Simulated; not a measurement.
# Rh4BaGaB4, a composed functional: a self-consistent calculation at fixed positions

Program: an electronic-structure code (development build), plane waves with its own PAW datasets. The cell is a crystal's, with a point defect. It was generated, and needn't be a real material.

## Input

Lengths are in Å, energies in eV and positions fractional. Keys for the starting density, mixing and convergence are left out.

```yaml
crystal:
  lattice:
    - [0.280003, 7.236349, 0.097072]
    - [3.733336, 0.140002, -0.03149]
    - [1.981912, 1.809352, -5.409416]
  atoms:
    - { symbol: Rh, position: [0.379861, 0.248103, 0.502431] }
    - { symbol: Rh, position: [0.854401, 0.246737, 0.50748] }
    - { symbol: Rh, position: [0.125646, 0.768731, 0.499159] }
    - { symbol: Rh, position: [0.627803, 0.781703, 0.47024] }
    - { symbol: Ba, position: [0.006978, 0.067945, 0.947968] }
    - { symbol: Ga, position: [0.487007, 0.981841, 0.986346] }
    - { symbol: B, position: [0.146797, 0.290866, 0.403977] }
    - { symbol: B, position: [0.666575, 0.288325, 0.373704] }
    - { symbol: B, position: [0.341818, 0.673867, 0.655575] }
    - { symbol: B, position: [0.818644, 0.662233, 0.637816] }
kpoints:
  mp_grid: { grid: [3, 5, 4], shift: [0.5, 0.0, 0.5] }
magnetization:
  spin_polarized: false
scf:
  occupations: { method: fermi_dirac, width: 0.058 }
  lower_state_search: "off"
hamiltonian:
  pseudopotentials: { kind: paw }
  xc:
    exchange: { pbe: { weight: 1.0, kappa: 0.568, mu: 0.1049 } }
    correlation: lyp
basis:
  ecutwfc: 420
```

## Result

- Free energy: -35397.9208 eV per cell, -3539.7921 eV per atom (its zero depends on the PAW datasets)
- Energy extrapolated to zero smearing: -35397.8986 eV per cell
- Valence electrons: 103
- k-points at the start of the run: 30
- Spin: not polarised

Electrons near each atom are the smooth valence density's integral over a sphere (radii in Å: Rh 1.40, Ba 1.40, Ga 1.40, B 1.15). The spheres may overlap, only waves up to 11 Å⁻¹ are summed, and the values aren't ionic charges.

| Atom | Electrons |
|---|---|
| Rh 1 | 17.23 |
| Rh 2 | 17.46 |
| Rh 3 | 17.21 |
| Rh 4 | 17.46 |
| Ba 5 | 7.50 |
| Ga 6 | 11.65 |
| B 7 | 3.72 |
| B 8 | 4.22 |
| B 9 | 3.28 |
| B 10 | 3.49 |

Long-wave Fourier components of the smooth valence density, as its integral over the cell times exp(-iG·r), in electrons:

| h k l | d, Å | Re | Im |
|---|---|---|---|
| 1 0 0 | 6.905 | -5.76 | 0.83 |
| 0 0 1 | 5.416 | -46.7 | 2.04 |
| 1 0 1 | 5.037 | -1.76 | 0.12 |
| 1 0 -1 | 3.760 | -6.29 | -4.75 |
| 0 1 1 | 3.542 | 10.1 | 1.52 |
| 0 1 0 | 3.503 | 15.5 | -1.40 |
| 2 0 0 | 3.453 | 7.94 | 0.53 |
| 2 0 1 | 3.397 | 11.3 | 3.69 |
| 1 1 1 | 3.378 | -6.25 | -3.43 |
| 1 -1 0 | 3.164 | -7.61 | 1.11 |
| 1 1 0 | 3.085 | -5.13 | -1.63 |
| 1 -1 -1 | 2.965 | -5.12 | 3.14 |
| 1 0 2 | 2.817 | -8.37 | -2.66 |
| 0 0 2 | 2.708 | 48.4 | 5.56 |

This state isn't known to be the ground state.
